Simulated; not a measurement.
# Se8Al4Li4, r2SCAN: a self-consistent calculation at fixed positions

Program: an electronic-structure code (development build), plane waves with its own PAW datasets. The cell is strained, with displaced atoms. It was generated, and needn't be a real material.

## Input

Lengths are in Å, energies in eV and positions fractional. Keys for the starting density, mixing and convergence are left out.

```yaml
crystal:
  lattice:
    - [6.976924, 0.060136, -0.034797]
    - [0.072855, 8.563341, 0.019284]
    - [-0.033271, 0.01522, 6.650967]
  atoms:
    - { symbol: Se, position: [0.10839, 0.127101, 0.608223] }
    - { symbol: Se, position: [0.952402, 0.876513, 0.142308] }
    - { symbol: Se, position: [0.437917, 0.645479, 0.122796] }
    - { symbol: Se, position: [0.533694, 0.399543, 0.654666] }
    - { symbol: Se, position: [0.38688, 0.122864, 0.154779] }
    - { symbol: Se, position: [0.586565, 0.874475, 0.616237] }
    - { symbol: Se, position: [0.092144, 0.670285, 0.627299] }
    - { symbol: Se, position: [0.918996, 0.364863, 0.117819] }
    - { symbol: Al, position: [0.077893, 0.126019, 0.990191] }
    - { symbol: Al, position: [0.947465, 0.887105, 0.461056] }
    - { symbol: Al, position: [0.439962, 0.621034, 0.487278] }
    - { symbol: Al, position: [0.576599, 0.367619, 0.008653] }
    - { symbol: Li, position: [0.125274, 0.593525, 0.956698] }
    - { symbol: Li, position: [0.897057, 0.346304, 0.496712] }
    - { symbol: Li, position: [0.433173, 0.074553, 0.540864] }
    - { symbol: Li, position: [0.59054, 0.886289, 0.977611] }
kpoints:
  mp_grid: { grid: [3, 2, 3], shift: [0.5, 0.5, 0.5] }
magnetization:
  spin_polarized: false
scf:
  occupations: { method: cold, width: 0.2716 }
  lower_state_search: "off"
hamiltonian:
  pseudopotentials: { kind: paw }
  xc: r2scan
basis:
  ecutwfc: 500
```

## Result

- Free energy: -46824.1836 eV per cell, -2926.5115 eV per atom (its zero depends on the PAW datasets)
- Energy extrapolated to zero smearing: -46824.1836 eV per cell
- Valence electrons: 152
- k-points at the start of the run: 9
- Spin: not polarised

Electrons near each atom are the smooth valence density's integral over a sphere (radii in Å: Se 1.40, Al 1.40, Li 1.40). The spheres may overlap, only waves up to 11 Å⁻¹ are summed, and the values aren't ionic charges.

| Atom | Electrons |
|---|---|
| Se 1 | 15.12 |
| Se 2 | 15.26 |
| Se 3 | 15.09 |
| Se 4 | 15.22 |
| Se 5 | 15.07 |
| Se 6 | 15.17 |
| Se 7 | 15.16 |
| Se 8 | 15.12 |
| Al 9 | 2.00 |
| Al 10 | 2.30 |
| Al 11 | 2.06 |
| Al 12 | 1.88 |
| Li 13 | 2.78 |
| Li 14 | 2.59 |
| Li 15 | 3.24 |
| Li 16 | 2.71 |

Long-wave Fourier components of the smooth valence density, as the integral over the cell of the density times exp(-iG·r), in electrons:

| h k l | d, Å | Re | Im |
|---|---|---|---|
| 0 1 0 | 8.562 | 5.04 | 4.63 |
| 1 0 0 | 6.976 | -1.69 | -10.5 |
| 0 0 1 | 6.651 | -2.11 | -0.98 |
| 1 1 0 | 5.454 | 2.62 | -5.73 |
| 1 -1 0 | 5.363 | 6.70 | -2.57 |
| 0 1 1 | 5.264 | -7.93 | -6.43 |
| 0 1 -1 | 5.240 | -3.62 | 3.82 |
| 1 0 -1 | 4.838 | 0.93 | 8.33 |
| 1 0 1 | 4.790 | 2.92 | -2.28 |
| 0 2 0 | 4.281 | -6.16 | 2.19 |
| 1 1 -1 | 4.228 | 10.2 | -5.06 |
| 1 1 1 | 4.207 | -4.15 | -2.05 |
| 1 -1 -1 | 4.197 | -3.39 | 0.75 |
| 1 -1 1 | 4.153 | -4.59 | 3.91 |

This state isn't known to be the ground state.
